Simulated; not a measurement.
# Pb2Ni3S2, PBEsol: a self-consistent calculation at fixed positions

Program: an electronic-structure code (development build), plane waves with its own PAW datasets. The cell is a slab in vacuum. It was generated, and needn't be a real material.

## Input

Lengths are in Å, energies in eV and positions fractional. Keys for the starting density, mixing and convergence are left out.

```yaml
crystal:
  lattice:
    - [5.562899, 0.0, 0.0]
    - [2.607979, -4.847817, 0.0]
    - [0.0, 0.0, 20.17349724]
  atoms:
    - { symbol: Pb, position: [0.888125, 0.897582, 0.46048576] }
    - { symbol: Pb, position: [0.221922, 0.224635, 0.57378892] }
    - { symbol: Ni, position: [0.73444, 0.216768, 0.57865511] }
    - { symbol: Ni, position: [0.232079, 0.726748, 0.57078765] }
    - { symbol: Ni, position: [0.7212, 0.737257, 0.57014851] }
    - { symbol: S, position: [0.224126, 0.2381, 0.42134489] }
    - { symbol: S, position: [0.547261, 0.582494, 0.49000184] }
kpoints:
  mp_grid: { grid: [4, 4, 1], shift: [0.0, 0.0, 0.0] }
magnetization:
  spin_polarized: false
scf:
  occupations: { method: fermi_dirac, width: 0.011 }
  lower_state_search: "off"
hamiltonian:
  pseudopotentials: { kind: paw }
  xc: pbesol
efield:
  axis: 3
  dipole_correction: true
basis:
  ecutwfc: 420
```

## Result

- Free energy: -42691.3920 eV per cell, -6098.7703 eV per atom (its zero depends on the PAW datasets)
- Energy extrapolated to zero smearing: -42691.3884 eV per cell
- Valence electrons: 94
- k-points at the start of the run: 10
- Spin: not polarised

Electrons near each atom are the smooth valence density's integral over a sphere (radii in Å: Pb 1.40, Ni 1.38, S 1.32). The spheres may overlap, only waves up to 11 Å⁻¹ are summed, and the values aren't ionic charges.

| Atom | Electrons |
|---|---|
| Pb 1 | 11.86 |
| Pb 2 | 12.00 |
| Ni 3 | 17.30 |
| Ni 4 | 17.48 |
| Ni 5 | 17.49 |
| S 6 | 4.94 |
| S 7 | 5.21 |

Long-wave Fourier components of the smooth valence density, as its integral over the cell times exp(-iG·r), in electrons:

| h k l | d, Å | Re | Im |
|---|---|---|---|
| 0 0 1 | 20.174 | -84.7 | 23.3 |
| 0 0 2 | 10.087 | 59.7 | -40.5 |
| 0 0 3 | 6.724 | -26.1 | 47.3 |
| 0 0 4 | 5.043 | -7.31 | -42.6 |
| 1 0 0 | 4.899 | 3.90 | 9.01 |
| 0 1 0 | 4.848 | 6.44 | 9.69 |
| 1 0 1 | 4.761 | -6.71 | -10.9 |
| 1 0 -1 | 4.761 | -0.53 | -6.19 |
| 1 1 0 | 4.750 | 6.25 | 7.38 |
| 0 1 1 | 4.714 | -7.81 | -11.1 |
| 0 1 -1 | 4.714 | -3.91 | -8.76 |
| 1 1 1 | 4.624 | -4.89 | -2.87 |
| 1 1 -1 | 4.624 | -6.92 | -11.0 |
| 1 0 2 | 4.407 | 7.87 | 11.6 |

This state isn't known to be the ground state.
